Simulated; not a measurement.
# Co2La2Sn2, PBE: a self-consistent calculation at fixed positions

Program: an electronic-structure code (development build), plane waves with its own PAW datasets. The cell is a known structure type with other elements put in, then strained and with its atoms displaced. It was generated, and needn't be a real material.

## Input

Lengths are in Å, energies in eV and positions fractional. Keys for the starting density, mixing and convergence are left out.

```yaml
crystal:
  lattice:
    - [4.249944, -0.066689, -0.048388]
    - [-0.066689, 4.537587, 0.039811]
    - [-0.081085, 0.066712, 7.471089]
  atoms:
    - { symbol: Co, position: [0.011883, 0.024787, 0.998818] }
    - { symbol: Co, position: [0.510358, 0.481251, 0.008626] }
    - { symbol: La, position: [0.985657, 0.492318, 0.34987] }
    - { symbol: La, position: [0.532281, 0.990319, 0.662041] }
    - { symbol: Sn, position: [0.001238, 0.504864, 0.840008] }
    - { symbol: Sn, position: [0.502003, 0.969918, 0.172898] }
kpoints:
  mp_grid: { grid: [4, 4, 3], shift: [0.5, 0.0, 0.5] }
magnetization:
  spin_polarized: false
scf:
  occupations: { method: gaussian, width: 0.0459 }
  lower_state_search: "off"
hamiltonian:
  pseudopotentials: { kind: paw }
  xc: pbe
basis:
  ecutwfc: 420
```

## Result

- Free energy: -34802.5844 eV per cell, -5800.4307 eV per atom (its zero depends on the PAW datasets)
- Energy extrapolated to zero smearing: -34802.5782 eV per cell
- Valence electrons: 84
- k-points at the start of the run: 24
- Spin: not polarised

Electrons near each atom are the smooth valence density's integral over a sphere (radii in Å: Co 1.39, La 1.40, Sn 1.40). The spheres may overlap, only waves up to 11 Å⁻¹ are summed, and the values aren't ionic charges.

| Atom | Electrons |
|---|---|
| Co 1 | 16.71 |
| Co 2 | 16.71 |
| La 3 | 8.19 |
| La 4 | 8.20 |
| Sn 5 | 12.56 |
| Sn 6 | 12.54 |

Long-wave Fourier components of the smooth valence density, as its integral over the cell times exp(-iG·r), in electrons:

| h k l | d, Å | Re | Im |
|---|---|---|---|
| 0 0 1 | 7.469 | 34.9 | -0.89 |
| 0 1 0 | 4.535 | -0.27 | -1.58 |
| 1 0 0 | 4.248 | 0.09 | 1.78 |
| 0 1 1 | 3.907 | 0.33 | -9.46 |
| 0 1 -1 | 3.848 | -1.26 | 3.72 |
| 0 0 2 | 3.734 | 13.7 | -0.18 |
| 1 0 -1 | 3.728 | 0.62 | -9.56 |
| 1 0 1 | 3.658 | 0.00 | 7.62 |
| 1 -1 0 | 3.148 | 0.41 | 1.14 |
| 1 1 0 | 3.055 | 0.66 | -3.39 |
| 1 -1 -1 | 2.930 | 20.4 | -0.58 |
| 0 1 2 | 2.908 | -0.29 | -23.3 |
| 1 -1 1 | 2.872 | 21.2 | -1.45 |
| 0 1 -2 | 2.859 | -2.74 | 14.2 |

This state isn't known to be the ground state.
